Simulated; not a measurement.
# CNRb, PBEsol: a self-consistent calculation at fixed positions

Program: an electronic-structure code (development build), plane waves with its own PAW datasets. The cell is a known structure type with other elements put in, at an estimated volume. It was generated, and needn't be a real material.

## Input

Lengths are in Å, energies in eV and positions fractional. Keys for the starting density, mixing and convergence are left out.

```yaml
crystal:
  lattice:
    - [2.867713, 2.701065, 0.0]
    - [2.867713, -2.701065, 0.0]
    - [-0.299148, 0.0, -3.870114]
  atoms:
    - { symbol: C, position: [0.426, 0.426, 0.635] }
    - { symbol: "N", position: [0.583, 0.583, 0.456] }
    - { symbol: Rb, position: [0.0, 0.0, 0.0] }
kpoints:
  mp_grid: { grid: [5, 5, 5], shift: [0.5, 0.5, 0.0] }
magnetization:
  spin_polarized: false
scf:
  occupations: { method: cold, width: 0.0828 }
  lower_state_search: "off"
hamiltonian:
  pseudopotentials: { kind: paw }
  xc: pbesol
basis:
  ecutwfc: 420
```

## Result

- Free energy: -3842.6496 eV per cell, -1280.8832 eV per atom (its zero depends on the PAW datasets)
- Energy extrapolated to zero smearing: -3842.6496 eV per cell
- Valence electrons: 18
- k-points at the start of the run: 39
- Spin: not polarised

Electrons near each atom are the smooth valence density's integral over a sphere (radii in Å: C 1.06, N 1.02, Rb 1.40). The spheres may overlap, only waves up to 11 Å⁻¹ are summed, and the values aren't ionic charges.

| Atom | Electrons |
|---|---|
| C 1 | 4.49 |
| N 2 | 5.26 |
| Rb 3 | 7.47 |

Long-wave Fourier components of the smooth valence density, as its integral over the cell times exp(-iG·r), in electrons:

| h k l | d, Å | Re | Im |
|---|---|---|---|
| 0 1 0 | 3.927 | -0.57 | 0.67 |
| 1 0 0 | 3.927 | -0.57 | 0.67 |
| 0 0 1 | 3.870 | -0.25 | 1.10 |
| 1 1 0 | 2.859 | 6.69 | -1.02 |
| 0 1 -1 | 2.832 | 6.49 | -0.25 |
| 1 0 -1 | 2.832 | 6.49 | -0.25 |
| 1 -1 0 | 2.701 | 8.75 | 0.00 |
| 0 1 1 | 2.686 | 8.45 | -1.52 |
| 1 0 1 | 2.686 | 8.45 | -1.52 |
| 1 1 -1 | 2.389 | 2.66 | 1.03 |
| 1 1 1 | 2.219 | -0.75 | 1.53 |
| 1 -1 1 | 2.215 | -0.80 | 0.46 |
| 1 -1 -1 | 2.215 | -0.80 | -0.46 |
| 0 2 0 | 1.964 | 3.35 | -0.77 |

This state isn't known to be the ground state.
